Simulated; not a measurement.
# NaBa2ReO6, r2SCAN +U: a self-consistent calculation at fixed positions

Program: an electronic-structure code (development build), plane waves with its own PAW datasets. The cell matches entry 1530581 of the Crystallography Open Database, at 1.014 times its volume per atom.

## Input

Lengths are in Å, energies in eV and positions fractional. Keys for the starting density, mixing and convergence are left out.

```yaml
crystal:
  lattice:
    - [0.0, 4.157725, 4.157725]
    - [4.157725, 0.0, 4.157725]
    - [4.157725, 4.157725, 0.0]
  atoms:
    - { symbol: Na, position: [0.5, 0.5, 0.5] }
    - { symbol: Ba, position: [0.25, 0.25, 0.25] }
    - { symbol: Ba, position: [0.75, 0.75, 0.75] }
    - { symbol: Re, position: [0.0, 0.0, 0.0] }
    - { symbol: O, position: [0.776, 0.224, 0.224] }
    - { symbol: O, position: [0.224, 0.776, 0.224] }
    - { symbol: O, position: [0.224, 0.776, 0.776] }
    - { symbol: O, position: [0.776, 0.224, 0.776] }
    - { symbol: O, position: [0.224, 0.224, 0.776] }
    - { symbol: O, position: [0.776, 0.776, 0.224] }
kpoints:
  mp_grid: { grid: [4, 4, 4], shift: [0.0, 0.0, 0.0] }
magnetization:
  spin_polarized: false
scf:
  occupations: { method: fermi_dirac }
  lower_state_search: "off"
hamiltonian:
  pseudopotentials: { kind: paw }
  xc: r2scan
  hubbard:
    projectors: all-electron-ortho-atomic
    sites: [{ species: Re, l: d, u_eff: 2.91 }]
basis:
  ecutwfc: 500
```

## Result

- Free energy: -27716.0906 eV per cell, -2771.6091 eV per atom (its zero depends on the PAW datasets)
- Energy extrapolated to zero smearing: -27716.0906 eV per cell
- Valence electrons: 80
- k-points at the start of the run: 8
- Spin: not polarised

Electrons near each atom are the smooth valence density's integral over a sphere (radii in Å: Na 1.40, Ba 1.40, Re 1.40, O 0.95). The spheres may overlap, only waves up to 11 Å⁻¹ are summed, and the values aren't ionic charges.

| Atom | Electrons |
|---|---|
| Na 1 | 8.60 |
| Ba 2 | 7.33 |
| Ba 3 | 7.33 |
| Re 4 | 15.22 |
| O 5 | 5.77 |
| O 6 | 5.77 |
| O 7 | 5.77 |
| O 8 | 5.77 |
| O 9 | 5.77 |
| O 10 | 5.77 |

Eigenvalues of the Hubbard occupation matrices (for one spin):

- Re 4 5d: 0.45 0.45 0.45 0.46 0.46

Long-wave Fourier components of the smooth valence density, as its integral over the cell times exp(-iG·r), in electrons:

| h k l | d, Å | Re | Im |
|---|---|---|---|
| 0 0 1 | 4.801 | 8.74 | 0.00 |
| 0 1 0 | 4.801 | 8.74 | 0.00 |
| 1 0 0 | 4.801 | 8.74 | 0.00 |
| 1 1 1 | 4.801 | 8.74 | 0.00 |
| 0 1 1 | 4.158 | 18.1 | 0.00 |
| 1 0 1 | 4.158 | 18.1 | 0.00 |
| 1 1 0 | 4.158 | 18.1 | 0.00 |
| 0 1 -1 | 2.940 | 12.9 | 0.00 |
| 1 0 -1 | 2.940 | 12.9 | 0.00 |
| 1 1 2 | 2.940 | 12.9 | 0.00 |
| 1 2 1 | 2.940 | 12.9 | 0.00 |
| 1 -1 0 | 2.940 | 12.9 | 0.00 |
| 2 1 1 | 2.940 | 12.9 | 0.00 |
| 0 1 2 | 2.507 | -0.91 | 0.00 |

This state isn't known to be the ground state.
